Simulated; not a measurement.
# Mg2F4, Hartree-Fock: a self-consistent calculation at fixed positions

Program: an electronic-structure code (development build), plane waves with its own PAW datasets. The cell is strained, with displaced atoms. It was generated, and needn't be a real material.

## Input

Lengths are in Å, energies in eV and positions fractional. Keys for the starting density, mixing and convergence are left out.

```yaml
crystal:
  lattice:
    - [4.727504, -0.004886, 0.027333]
    - [-0.004886, 4.772302, -0.012515]
    - [0.017838, -0.008167, 3.084122]
  atoms:
    - { symbol: Mg, position: [0.00783, 0.007708, 0.088612] }
    - { symbol: Mg, position: [0.51476, 0.468181, 0.533168] }
    - { symbol: F, position: [0.289244, 0.293944, 0.969592] }
    - { symbol: F, position: [0.217751, 0.774464, 0.501393] }
    - { symbol: F, position: [0.695575, 0.690152, 0.037897] }
    - { symbol: F, position: [0.777015, 0.177987, 0.457459] }
kpoints:
  mp_grid: { grid: [2, 2, 4], shift: [0, 0, 0] }
magnetization:
  spin_polarized: false
scf:
  occupations: { method: fermi_dirac, width: 0.0933 }
hamiltonian:
  pseudopotentials: { kind: paw }
  xc: hf
basis:
  ecutwfc: 420
```

## Result

The hybrid ran on the mesh above. Its free energy and density were then corrected to a 4×4×6 mesh, by adding the change that a PBE run showed between the two meshes.

- Free energy: -7037.2829 eV per cell, -1172.8805 eV per atom (its zero depends on the PAW datasets)
- Valence electrons: 48
- k-points at the start of the run: 12
- Spin: not polarised

Electrons near each atom are the smooth valence density's integral over a sphere (radii in Å: Mg 1.40, F 0.96). The spheres may overlap, only waves up to 11 Å⁻¹ are summed, and the values aren't ionic charges.

| Atom | Electrons |
|---|---|
| Mg 1 | 9.86 |
| Mg 2 | 9.78 |
| F 3 | 6.89 |
| F 4 | 6.86 |
| F 5 | 6.87 |
| F 6 | 6.92 |

Long-wave Fourier components of the smooth valence density, as its integral over the cell times exp(-iG·r), in electrons:

| h k l | d, Å | Re | Im |
|---|---|---|---|
| 0 1 0 | 4.772 | -0.20 | -1.57 |
| 1 0 0 | 4.727 | -1.37 | 0.20 |
| 1 -1 0 | 3.362 | 15.8 | -0.77 |
| 1 1 0 | 3.355 | 16.6 | 1.05 |
| 0 0 1 | 3.084 | -1.00 | -4.06 |
| 1 0 1 | 2.597 | 10.5 | -5.93 |
| 0 1 -1 | 2.596 | 4.92 | 5.49 |
| 0 1 1 | 2.584 | 6.73 | -5.10 |
| 1 0 -1 | 2.569 | 4.11 | 4.01 |
| 0 2 0 | 2.386 | -2.92 | -1.24 |
| 2 0 0 | 2.364 | -4.21 | -2.85 |
| 1 -1 1 | 2.286 | 17.6 | -0.56 |
| 1 1 1 | 2.276 | -18.4 | -6.48 |
| 1 1 -1 | 2.265 | -15.8 | -0.21 |

This state isn't known to be the ground state.
